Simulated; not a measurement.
# Yb3Ge4Li4, PBE: a self-consistent calculation at fixed positions

Program: an electronic-structure code (development build), plane waves with its own PAW datasets. The cell is a known structure type with other elements put in, at an estimated volume. It was generated, and needn't be a real material.

## Input

Lengths are in Å, energies in eV and positions fractional. Keys for the starting density, mixing and convergence are left out.

```yaml
crystal:
  lattice:
    - [0.0, 6.5709653, 0.0]
    - [4.26479113, 0.0, 0.0]
    - [2.13239507, 3.28548265, -7.07454091]
  atoms:
    - { symbol: Yb, position: [0.0, 0.0, 0.0], spin: 1.0 }
    - { symbol: Yb, position: [0.36847, 0.86847, 0.26306], spin: 1.0 }
    - { symbol: Yb, position: [0.63153, 0.13153, 0.73694], spin: 1.0 }
    - { symbol: Ge, position: [0.68411, 0.5, 0.0] }
    - { symbol: Ge, position: [0.31589, 0.5, 0.0] }
    - { symbol: Ge, position: [0.21337, 0.21337, 0.57326] }
    - { symbol: Ge, position: [0.78663, 0.78663, 0.42674] }
    - { symbol: Li, position: [0.6387, 0.3293, 0.3414] }
    - { symbol: Li, position: [0.0199, 0.3293, 0.3414] }
    - { symbol: Li, position: [0.3613, 0.6707, 0.6586] }
    - { symbol: Li, position: [0.9801, 0.6707, 0.6586] }
kpoints:
  mp_grid: { grid: [3, 5, 3], shift: [0.0, 0.5, 0.0] }
magnetization:
  spin_polarized: true
scf:
  occupations: { method: gaussian, width: 0.2089 }
  lower_state_search: "off"
hamiltonian:
  pseudopotentials: { kind: paw }
  xc: pbe
basis:
  ecutwfc: 420
```

## Result

- Free energy: -59389.3666 eV per cell, -5399.0333 eV per atom (its zero depends on the PAW datasets)
- Energy extrapolated to zero smearing: -59389.2277 eV per cell
- Valence electrons: 140
- k-points at the start of the run: 23 (the crystal's symmetry wasn't imposed)
- Spin: collinear
- Total spin moment of the cell: about -0.1 μB

Electrons near each atom are the smooth valence density's integral over a sphere (radii in Å: Yb 1.40, Ge 1.40, Li 1.40). The spheres may overlap, only waves up to 11 Å⁻¹ are summed, and the values aren't ionic charges. The spin moments are the program's own, from other spheres that don't overlap.

| Atom | Electrons | Spin moment, μB |
|---|---|---|
| Yb 1 | 22.04 | -0.12 |
| Yb 2 | 22.04 | 0.01 |
| Yb 3 | 22.04 | 0.02 |
| Ge 4 | 13.12 | 0.00 |
| Ge 5 | 13.12 | 0.00 |
| Ge 6 | 12.99 | 0.00 |
| Ge 7 | 12.99 | 0.00 |
| Li 8 | 3.10 | 0.00 |
| Li 9 | 3.10 | 0.00 |
| Li 10 | 3.10 | 0.00 |
| Li 11 | 3.10 | 0.00 |

Long-wave Fourier components of the smooth valence density, as its integral over the cell times exp(-iG·r), in electrons:

| h k l | d, Å | Re | Im |
|---|---|---|---|
| 0 0 1 | 7.074 | 15.2 | 0.00 |
| 1 0 0 | 5.960 | -10.1 | 0.00 |
| 1 0 1 | 5.960 | -10.1 | 0.00 |
| 0 1 0 | 4.083 | 23.3 | 0.00 |
| 0 1 1 | 4.083 | 23.3 | 0.00 |
| 1 0 -1 | 3.832 | 21.8 | 0.00 |
| 1 0 2 | 3.832 | 21.8 | 0.00 |
| 1 1 1 | 3.577 | 8.89 | 0.00 |
| 1 -1 0 | 3.577 | 8.89 | 0.00 |
| 0 0 2 | 3.537 | 13.2 | 0.00 |
| 2 0 1 | 3.285 | 52.5 | 0.00 |
| 1 1 0 | 3.192 | 11.4 | 0.00 |
| 1 -1 1 | 3.192 | 11.4 | 0.00 |
| 1 1 2 | 3.192 | 11.4 | 0.00 |

This state isn't known to be the ground state.
